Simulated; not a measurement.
# As2EuMn2, PBE: a self-consistent calculation at fixed positions

Program: an electronic-structure code (development build), plane waves with its own PAW datasets. The cell matches entry 1525184 of the Crystallography Open Database, at 1.035 times its volume per atom.

## Input

Lengths are in Å, energies in eV and positions fractional. Keys for the starting density, mixing and convergence are left out.

```yaml
crystal:
  lattice:
    - [2.16836, 3.755709, 0.0]
    - [-2.16836, 3.755709, 0.0]
    - [0.0, 0.0, 7.308795]
  atoms:
    - { symbol: As, position: [0.3333, 0.3334, 0.26] }
    - { symbol: As, position: [0.6667, 0.6666, 0.74] }
    - { symbol: Eu, position: [0.0, 0.0, 0.0] }
    - { symbol: Mn, position: [0.3333, 0.3334, 0.62] }
    - { symbol: Mn, position: [0.6667, 0.6666, 0.38] }
kpoints:
  mp_grid: { grid: [5, 5, 3], shift: [0.0, 0.0, 0.5] }
magnetization:
  spin_polarized: false
scf:
  occupations: { method: fermi_dirac }
  lower_state_search: "off"
hamiltonian:
  pseudopotentials: { kind: paw }
  xc: pbe
basis:
  ecutwfc: 420
```

## Result

- Free energy: -26269.6688 eV per cell, -5253.9338 eV per atom (its zero depends on the PAW datasets)
- Energy extrapolated to zero smearing: -26269.0701 eV per cell
- Valence electrons: 77
- k-points at the start of the run: 24
- Spin: not polarised

Electrons near each atom are the smooth valence density's integral over a sphere (radii in Å: As 1.40, Eu 1.40, Mn 1.40). The spheres may overlap, only waves up to 11 Å⁻¹ are summed, and the values aren't ionic charges.

| Atom | Electrons |
|---|---|
| As 1 | 14.05 |
| As 2 | 14.05 |
| Eu 3 | 14.66 |
| Mn 4 | 14.11 |
| Mn 5 | 14.11 |

Long-wave Fourier components of the smooth valence density, as its integral over the cell times exp(-iG·r), in electrons:

| h k l | d, Å | Re | Im |
|---|---|---|---|
| 0 0 1 | 7.309 | -7.07 | 0.00 |
| 0 1 0 | 3.756 | -11.7 | 0.00 |
| 1 1 0 | 3.756 | -11.7 | 0.00 |
| 1 0 0 | 3.756 | -11.7 | 0.00 |
| 0 0 2 | 3.654 | -9.75 | 0.00 |
| 0 1 1 | 3.341 | 13.7 | 0.00 |
| 0 1 -1 | 3.341 | 24.6 | 0.00 |
| 1 1 1 | 3.341 | 24.6 | 0.00 |
| 1 1 -1 | 3.341 | 13.7 | 0.00 |
| 1 0 1 | 3.341 | 13.7 | 0.00 |
| 1 0 -1 | 3.341 | 24.6 | 0.00 |
| 0 1 2 | 2.619 | 2.57 | 0.00 |
| 0 1 -2 | 2.619 | 31.2 | 0.00 |
| 1 1 2 | 2.619 | 31.2 | 0.00 |

This state isn't known to be the ground state.
